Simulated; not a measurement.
# AgI, r2SCAN: a self-consistent calculation at fixed positions

Program: an electronic-structure code (development build), plane waves with its own PAW datasets. The cell matches entry 1509385 of the Crystallography Open Database, at 1.000 times its volume per atom.

## Input

Lengths are in Å, energies in eV and positions fractional. Keys for the starting density, mixing and convergence are left out.

```yaml
crystal:
  lattice:
    - [4.30997073, 0.0, 0.0]
    - [0.0, 4.30997073, 0.0]
    - [0.0, 0.0, 4.30997073]
  atoms:
    - { symbol: Ag, position: [0.0, 0.0, 0.0] }
    - { symbol: I, position: [0.5, 0.5, 0.5] }
kpoints:
  mp_grid: { grid: [4, 4, 4], shift: [0.5, 0.5, 0.5] }
magnetization:
  spin_polarized: false
scf:
  occupations: { method: cold, width: 0.2352 }
  lower_state_search: "off"
hamiltonian:
  pseudopotentials: { kind: paw }
  xc: r2scan
basis:
  ecutwfc: 500
```

## Result

- Free energy: -15131.3717 eV per cell, -7565.6859 eV per atom (its zero depends on the PAW datasets)
- Energy extrapolated to zero smearing: -15131.3717 eV per cell
- Valence electrons: 36
- k-points at the start of the run: 4
- Spin: not polarised

Electrons near each atom are the smooth valence density's integral over a sphere (radii in Å: Ag 1.40, I 1.40). The spheres may overlap, only waves up to 11 Å⁻¹ are summed, and the values aren't ionic charges.

| Atom | Electrons |
|---|---|
| Ag 1 | 17.63 |
| I 2 | 15.01 |

Long-wave Fourier components of the smooth valence density, as the integral over the cell of the density times exp(-iG·r), in electrons:

| h k l | d, Å | Re | Im |
|---|---|---|---|
| 0 0 1 | 4.310 | 2.31 | 0.00 |
| 0 1 0 | 4.310 | 2.31 | 0.00 |
| 1 0 0 | 4.310 | 2.31 | 0.00 |
| 0 1 1 | 3.048 | 23.0 | 0.00 |
| 0 1 -1 | 3.048 | 23.0 | 0.00 |
| 1 0 1 | 3.048 | 23.0 | 0.00 |
| 1 0 -1 | 3.048 | 23.0 | 0.00 |
| 1 1 0 | 3.048 | 23.0 | 0.00 |
| 1 -1 0 | 3.048 | 23.0 | 0.00 |
| 1 1 1 | 2.488 | 2.56 | 0.00 |
| 1 1 -1 | 2.488 | 2.56 | 0.00 |
| 1 -1 1 | 2.488 | 2.56 | 0.00 |
| 1 -1 -1 | 2.488 | 2.56 | 0.00 |
| 0 0 2 | 2.155 | 16.5 | 0.00 |

This state isn't known to be the ground state.
